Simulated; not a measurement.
# Zn8Pd8, a composed functional: a self-consistent calculation at fixed positions

Program: an electronic-structure code (development build), plane waves with its own PAW datasets. The cell is a slab in vacuum. It was generated, and needn't be a real material.

## Input

Lengths are in Å, energies in eV and positions fractional. Keys for the starting density, mixing and convergence are left out.

```yaml
crystal:
  lattice:
    - [5.247897, 0.0, 0.0]
    - [-2.105643, 4.847774, 0.0]
    - [0.0, 0.0, 23.78721144]
  atoms:
    - { symbol: Zn, position: [0.567232, 0.816829, 0.35733487] }
    - { symbol: Zn, position: [0.967359, 0.54075, 0.44061973] }
    - { symbol: Zn, position: [0.228705, 0.281255, 0.53175521] }
    - { symbol: Zn, position: [0.469735, 0.991213, 0.64266514] }
    - { symbol: Zn, position: [0.118973, 0.337374, 0.36234873] }
    - { symbol: Zn, position: [0.456915, 0.084312, 0.44482753] }
    - { symbol: Zn, position: [0.724218, 0.734113, 0.54629172] }
    - { symbol: Zn, position: [0.010745, 0.511208, 0.63215451] }
    - { symbol: Pd, position: [0.165283, 0.944436, 0.36233024] }
    - { symbol: Pd, position: [0.361291, 0.590948, 0.45125164] }
    - { symbol: Pd, position: [0.6916, 0.252349, 0.53083378] }
    - { symbol: Pd, position: [0.043294, 0.069912, 0.63975073] }
    - { symbol: Pd, position: [0.667973, 0.351283, 0.35887008] }
    - { symbol: Pd, position: [0.997177, 0.063959, 0.4393707] }
    - { symbol: Pd, position: [0.205168, 0.757741, 0.53967238] }
    - { symbol: Pd, position: [0.484029, 0.448251, 0.62154183] }
kpoints:
  mp_grid: { grid: [4, 4, 1], shift: [0.5, 0.0, 0.0] }
magnetization:
  spin_polarized: false
scf:
  occupations: { method: fermi_dirac }
  lower_state_search: "off"
hamiltonian:
  pseudopotentials: { kind: paw }
  xc: { exchange: b88, correlation: pbe }
efield:
  axis: 3
  dipole_correction: true
basis:
  ecutwfc: 420
```

## Result

- Free energy: -82547.9344 eV per cell, -5159.2459 eV per atom (its zero depends on the PAW datasets)
- Energy extrapolated to zero smearing: -82547.8522 eV per cell
- Valence electrons: 240
- k-points at the start of the run: 8
- Spin: not polarised

Electrons near each atom are the smooth valence density's integral over a sphere (radii in Å: Zn 1.40, Pd 1.40). The spheres may overlap, only waves up to 11 Å⁻¹ are summed, and the values aren't ionic charges.

| Atom | Electrons |
|---|---|
| Zn 1 | 11.33 |
| Zn 2 | 12.32 |
| Zn 3 | 11.66 |
| Zn 4 | 11.25 |
| Zn 5 | 12.00 |
| Zn 6 | 11.89 |
| Zn 7 | 11.49 |
| Zn 8 | 11.33 |
| Pd 9 | 17.79 |
| Pd 10 | 17.90 |
| Pd 11 | 17.43 |
| Pd 12 | 17.35 |
| Pd 13 | 17.39 |
| Pd 14 | 17.82 |
| Pd 15 | 17.46 |
| Pd 16 | 17.53 |

Long-wave Fourier components of the smooth valence density, as its integral over the cell times exp(-iG·r), in electrons:

| h k l | d, Å | Re | Im |
|---|---|---|---|
| 0 0 1 | 23.787 | -192 | -8.40 |
| 0 0 2 | 11.894 | 79.7 | 11.2 |
| 0 0 3 | 7.929 | 23.1 | -7.63 |
| 0 0 4 | 5.947 | -60.0 | 1.78 |
| 0 1 0 | 4.848 | 0.99 | -16.6 |
| 1 0 0 | 4.813 | 2.12 | -23.2 |
| 0 0 5 | 4.757 | 29.2 | 1.80 |
| 0 1 1 | 4.750 | 2.20 | 8.06 |
| 0 1 -1 | 4.750 | 1.85 | 14.6 |
| 1 0 1 | 4.718 | -0.78 | 18.0 |
| 1 0 -1 | 4.718 | -2.53 | 20.3 |
| 0 1 2 | 4.489 | -7.26 | 7.74 |
| 0 1 -2 | 4.489 | -8.45 | -6.61 |
| 1 0 2 | 4.462 | 1.83 | -4.88 |

This state isn't known to be the ground state.
